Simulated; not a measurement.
# Au7In4Rb2, r2SCAN: a self-consistent calculation at fixed positions

Program: an electronic-structure code (development build), plane waves with its own PAW datasets. The cell is a crystal's, with a point defect. It was generated, and needn't be a real material.

## Input

Lengths are in Å, energies in eV and positions fractional. Keys for the starting density, mixing and convergence are left out.

```yaml
crystal:
  lattice:
    - [-4.375435, 4.540079, 4.152817]
    - [4.510728, -4.401536, 4.149347]
    - [4.393979, 4.42008, -4.004875]
  atoms:
    - { symbol: Au, position: [0.007005, 0.466492, 0.822119] }
    - { symbol: Au, position: [0.467148, 0.670932, 0.495703] }
    - { symbol: Au, position: [0.674411, 0.183242, 0.200408] }
    - { symbol: Au, position: [0.192443, 0.97131, 0.469581] }
    - { symbol: Au, position: [0.515809, 0.34128, 0.50796] }
    - { symbol: Au, position: [0.800565, 0.021879, 0.508686] }
    - { symbol: Au, position: [0.327593, 0.819563, 0.772805] }
    - { symbol: In, position: [0.653339, 0.161938, 0.761404] }
    - { symbol: In, position: [0.12837, 0.366216, 0.486422] }
    - { symbol: In, position: [0.356702, 0.848511, 0.197424] }
    - { symbol: In, position: [0.840441, 0.647535, 0.512809] }
    - { symbol: Rb, position: [0.272703, 0.258619, 0.023141] }
    - { symbol: Rb, position: [0.748893, 0.745692, 0.975893] }
kpoints:
  mp_grid: { grid: [3, 3, 3], shift: [0.5, 0.0, 0.5] }
magnetization:
  spin_polarized: false
scf:
  occupations: { method: fermi_dirac }
  lower_state_search: "off"
hamiltonian:
  pseudopotentials: { kind: paw }
  xc: r2scan
basis:
  ecutwfc: 500
```

## Result

- Free energy: -121150.4721 eV per cell, -9319.2671 eV per atom (its zero depends on the PAW datasets)
- Energy extrapolated to zero smearing: -121150.3932 eV per cell
- Valence electrons: 203
- k-points at the start of the run: 14
- Spin: not polarised

Electrons near each atom are the smooth valence density's integral over a sphere (radii in Å: Au 1.40, In 1.40, Rb 1.40). The spheres may overlap, only waves up to 11 Å⁻¹ are summed, and the values aren't ionic charges.

| Atom | Electrons |
|---|---|
| Au 1 | 17.90 |
| Au 2 | 17.98 |
| Au 3 | 17.83 |
| Au 4 | 17.82 |
| Au 5 | 17.98 |
| Au 6 | 17.91 |
| Au 7 | 17.86 |
| In 8 | 11.57 |
| In 9 | 11.45 |
| In 10 | 11.44 |
| In 11 | 11.43 |
| Rb 12 | 7.50 |
| Rb 13 | 7.49 |

Long-wave Fourier components of the smooth valence density, as its integral over the cell times exp(-iG·r), in electrons:

| h k l | d, Å | Re | Im |
|---|---|---|---|
| 0 0 1 | 6.324 | -56.0 | 14.5 |
| 1 -1 0 | 6.303 | -34.8 | 5.19 |
| 1 0 0 | 6.189 | -21.4 | -0.35 |
| 0 1 0 | 6.169 | 11.2 | -2.07 |
| 0 1 -1 | 5.988 | 6.33 | 13.0 |
| 1 0 -1 | 5.973 | 3.86 | -13.5 |
| 1 -1 1 | 4.478 | -31.3 | -15.0 |
| 1 -1 -1 | 4.451 | -21.1 | 13.2 |
| 1 1 -1 | 4.148 | -29.7 | 11.9 |
| 1 0 1 | 3.671 | 11.7 | 11.0 |
| 0 1 1 | 3.660 | -11.9 | -16.8 |
| 2 -1 0 | 3.621 | -3.56 | 6.01 |
| 1 -2 0 | 3.609 | -5.02 | -7.20 |
| 1 -2 1 | 3.579 | -8.10 | 8.14 |

This state isn't known to be the ground state.
